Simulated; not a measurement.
# Te4Zn2Mn, LDA: a self-consistent calculation at fixed positions

Program: an electronic-structure code (development build), plane waves with its own PAW datasets. The cell is a crystal's, with a point defect. It was generated, and needn't be a real material.

## Input

Lengths are in Å, energies in eV and positions fractional. Keys for the starting density, mixing and convergence are left out.

```yaml
crystal:
  lattice:
    - [2.074269, 3.43961, 0.043727]
    - [-1.991488, 3.391816, 0.010632]
    - [0.076545, -2.178385, 12.448011]
  atoms:
    - { symbol: Te, position: [0.031513, 0.975864, 0.993945] }
    - { symbol: Zn, position: [0.39601, 0.457541, 0.270276] }
    - { symbol: Zn, position: [0.582192, 0.476555, 0.710848] }
    - { symbol: Te, position: [0.130394, 0.147056, 0.384531] }
    - { symbol: Te, position: [0.900982, 0.837584, 0.562019] }
    - { symbol: Te, position: [0.359024, 0.303498, 0.920873] }
    - { symbol: Mn, position: [0.690569, 0.742065, 0.110632] }
kpoints:
  mp_grid: { grid: [5, 5, 2], shift: [0.5, 0.5, 0.0] }
magnetization:
  spin_polarized: false
scf:
  occupations: { method: fermi_dirac }
  lower_state_search: "off"
hamiltonian:
  pseudopotentials: { kind: paw }
  xc: lda
basis:
  ecutwfc: 420
```

## Result

- Free energy: -37634.4386 eV per cell, -5376.3484 eV per atom (its zero depends on the PAW datasets)
- Energy extrapolated to zero smearing: -37634.2764 eV per cell
- Valence electrons: 103
- k-points at the start of the run: 26
- Spin: not polarised

Electrons near each atom are the smooth valence density's integral over a sphere (radii in Å: Te 1.40, Zn 1.40, Mn 1.40). The spheres may overlap, only waves up to 11 Å⁻¹ are summed, and the values aren't ionic charges.

| Atom | Electrons |
|---|---|
| Te 1 | 14.65 |
| Zn 2 | 11.16 |
| Zn 3 | 10.92 |
| Te 4 | 14.10 |
| Te 5 | 14.01 |
| Te 6 | 14.54 |
| Mn 7 | 14.20 |

Long-wave Fourier components of the smooth valence density, as its integral over the cell times exp(-iG·r), in electrons:

| h k l | d, Å | Re | Im |
|---|---|---|---|
| 0 0 1 | 12.464 | 10.0 | -6.08 |
| 0 0 2 | 6.232 | 15.1 | 0.79 |
| 0 0 3 | 4.155 | 19.0 | 5.42 |
| 1 0 0 | 3.521 | 0.21 | -2.35 |
| 1 0 -1 | 3.454 | -2.57 | 0.72 |
| 0 1 0 | 3.440 | 0.46 | -0.20 |
| 0 1 -1 | 3.403 | -1.44 | 3.20 |
| 1 1 -1 | 3.396 | 4.61 | -6.23 |
| 1 1 0 | 3.368 | 6.01 | 7.73 |
| 1 0 1 | 3.326 | -15.3 | -3.40 |
| 0 1 1 | 3.236 | 2.18 | -2.59 |
| 1 1 -2 | 3.191 | -9.76 | 2.80 |
| 1 0 -2 | 3.165 | -5.58 | -1.92 |
| 0 1 -2 | 3.145 | -4.00 | 4.04 |

This state isn't known to be the ground state.
